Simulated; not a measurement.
# BaCuAg2Se4, PBEsol +U: a self-consistent calculation at fixed positions

Program: an electronic-structure code (development build), plane waves with its own PAW datasets. The cell is a known structure type with other elements put in, at an estimated volume. It was generated, and needn't be a real material.

## Input

Lengths are in Å, energies in eV and positions fractional. Keys for the starting density, mixing and convergence are left out.

```yaml
crystal:
  lattice:
    - [-3.492613, 3.6811, 4.092484]
    - [3.492613, -3.6811, 4.092484]
    - [3.492613, 3.6811, -4.092484]
  atoms:
    - { symbol: Ba, position: [0.0, 0.0, 0.0] }
    - { symbol: Cu, position: [0.5, 0.5, 0.0] }
    - { symbol: Ag, position: [0.69269, 0.19269, 0.5] }
    - { symbol: Ag, position: [0.30731, 0.80731, 0.5] }
    - { symbol: Se, position: [0.52386, 0.53313, 0.40103] }
    - { symbol: Se, position: [0.1321, 0.12283, 0.59897] }
    - { symbol: Se, position: [0.47614, 0.87717, 0.00927] }
    - { symbol: Se, position: [0.8679, 0.46687, 0.99073] }
kpoints:
  mp_grid: { grid: [4, 4, 4], shift: [0.0, 0.0, 0.0] }
magnetization:
  spin_polarized: true
scf:
  occupations: { method: fermi_dirac }
hamiltonian:
  pseudopotentials: { kind: paw }
  xc: pbesol
  hubbard:
    projectors: all-electron-ortho-atomic
    sites: [{ species: Cu, l: d, u_eff: 4.29 }]
    double_counting: amf
basis:
  ecutwfc: 420
```

## Result

- Free energy: -49196.2612 eV per cell, -6149.5327 eV per atom (its zero depends on the PAW datasets)
- Energy extrapolated to zero smearing: -49196.1420 eV per cell
- Valence electrons: 131
- k-points at the start of the run: 18
- Spin: collinear, with every site's spin moment under 0.01 μB

Electrons near each atom are the smooth valence density's integral over a sphere (radii in Å: Ba 1.40, Cu 1.40, Ag 1.40, Se 1.40). The spheres may overlap, only waves up to 11 Å⁻¹ are summed, and the values aren't ionic charges.

| Atom | Electrons |
|---|---|
| Ba 1 | 7.32 |
| Cu 2 | 18.43 |
| Ag 3 | 18.01 |
| Ag 4 | 18.01 |
| Se 5 | 14.95 |
| Se 6 | 14.95 |
| Se 7 | 14.95 |
| Se 8 | 14.95 |

Eigenvalues of the Hubbard occupation matrices (spin up; spin down):

- Cu 2 3d: 0.93 0.94 0.96 0.99 1.00; 0.93 0.94 0.96 0.99 1.00

Long-wave Fourier components of the smooth valence density, as its integral over the cell times exp(-iG·r), in electrons:

| h k l | d, Å | Re | Im |
|---|---|---|---|
| 0 1 -1 | 5.474 | -31.0 | 0.00 |
| 1 0 0 | 5.474 | -31.0 | 0.00 |
| 1 0 -1 | 5.313 | -6.24 | 0.00 |
| 0 1 0 | 5.313 | -6.24 | 0.00 |
| 0 0 1 | 5.067 | -3.68 | 0.00 |
| 1 -1 0 | 5.067 | -3.68 | 0.00 |
| 1 1 -1 | 4.093 | -29.5 | 0.00 |
| 1 -1 1 | 3.681 | 10.9 | 0.00 |
| 1 -1 -1 | 3.493 | 7.27 | 0.00 |
| 0 2 -1 | 3.184 | 35.9 | 33.9 |
| 1 1 -2 | 3.184 | 35.9 | -33.9 |
| 2 0 -1 | 3.184 | 35.9 | 33.9 |
| 1 1 0 | 3.184 | 35.9 | -33.9 |
| 0 1 -2 | 3.026 | 2.28 | 23.3 |

This state isn't known to be the ground state.
